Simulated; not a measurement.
# La, a composed functional: a self-consistent calculation at fixed positions

Program: an electronic-structure code (development build), plane waves with its own PAW datasets. The cell is a known structure type with other elements put in, at an estimated volume. It was generated, and needn't be a real material.

## Input

Lengths are in Å, energies in eV and positions fractional. Keys for the starting density, mixing and convergence are left out.

```yaml
crystal:
  lattice:
    - [-2.029667, 2.029667, 2.029667]
    - [2.029667, -2.029667, 2.029667]
    - [2.029667, 2.029667, -2.029667]
  atoms:
    - { symbol: La, position: [0.0, 0.0, 0.0] }
kpoints:
  mp_grid: { grid: [6, 6, 6], shift: [0.5, 0.5, 0.5] }
magnetization:
  spin_polarized: false
scf:
  occupations: { method: fermi_dirac }
  lower_state_search: "off"
hamiltonian:
  pseudopotentials: { kind: paw }
  xc: { exchange: { rpw86: 0.76, rpbe: 0.24 }, correlation: vwn5 }
basis:
  ecutwfc: 420
```

## Result

- Free energy: -6360.7913 eV per cell, -6360.7913 eV per atom (its zero depends on the PAW datasets)
- Energy extrapolated to zero smearing: -6360.7585 eV per cell
- Valence electrons: 11
- k-points at the start of the run: 14
- Spin: not polarised

Electrons near each atom are the smooth valence density's integral over a sphere (radii in Å: La 1.40). The spheres may overlap, only waves up to 11 Å⁻¹ are summed, and the values aren't ionic charges.

| Atom | Electrons |
|---|---|
| La 1 | 8.40 |

Long-wave Fourier components of the smooth valence density, as its integral over the cell times exp(-iG·r), in electrons:

| h k l | d, Å | Re | Im |
|---|---|---|---|
| 0 0 1 | 2.870 | 3.68 | 0.00 |
| 0 1 0 | 2.870 | 3.68 | 0.00 |
| 0 1 -1 | 2.870 | 3.68 | 0.00 |
| 1 0 0 | 2.870 | 3.68 | 0.00 |
| 1 0 -1 | 2.870 | 3.68 | 0.00 |
| 1 -1 0 | 2.870 | 3.68 | 0.00 |
| 1 1 -1 | 2.030 | 1.54 | 0.00 |
| 1 -1 1 | 2.030 | 1.54 | 0.00 |
| 1 -1 -1 | 2.030 | 1.54 | 0.00 |
| 0 1 1 | 1.657 | 0.45 | 0.00 |
| 0 1 -2 | 1.657 | 0.45 | 0.00 |
| 0 2 -1 | 1.657 | 0.45 | 0.00 |
| 1 0 1 | 1.657 | 0.45 | 0.00 |
| 1 0 -2 | 1.657 | 0.45 | 0.00 |

This state isn't known to be the ground state.
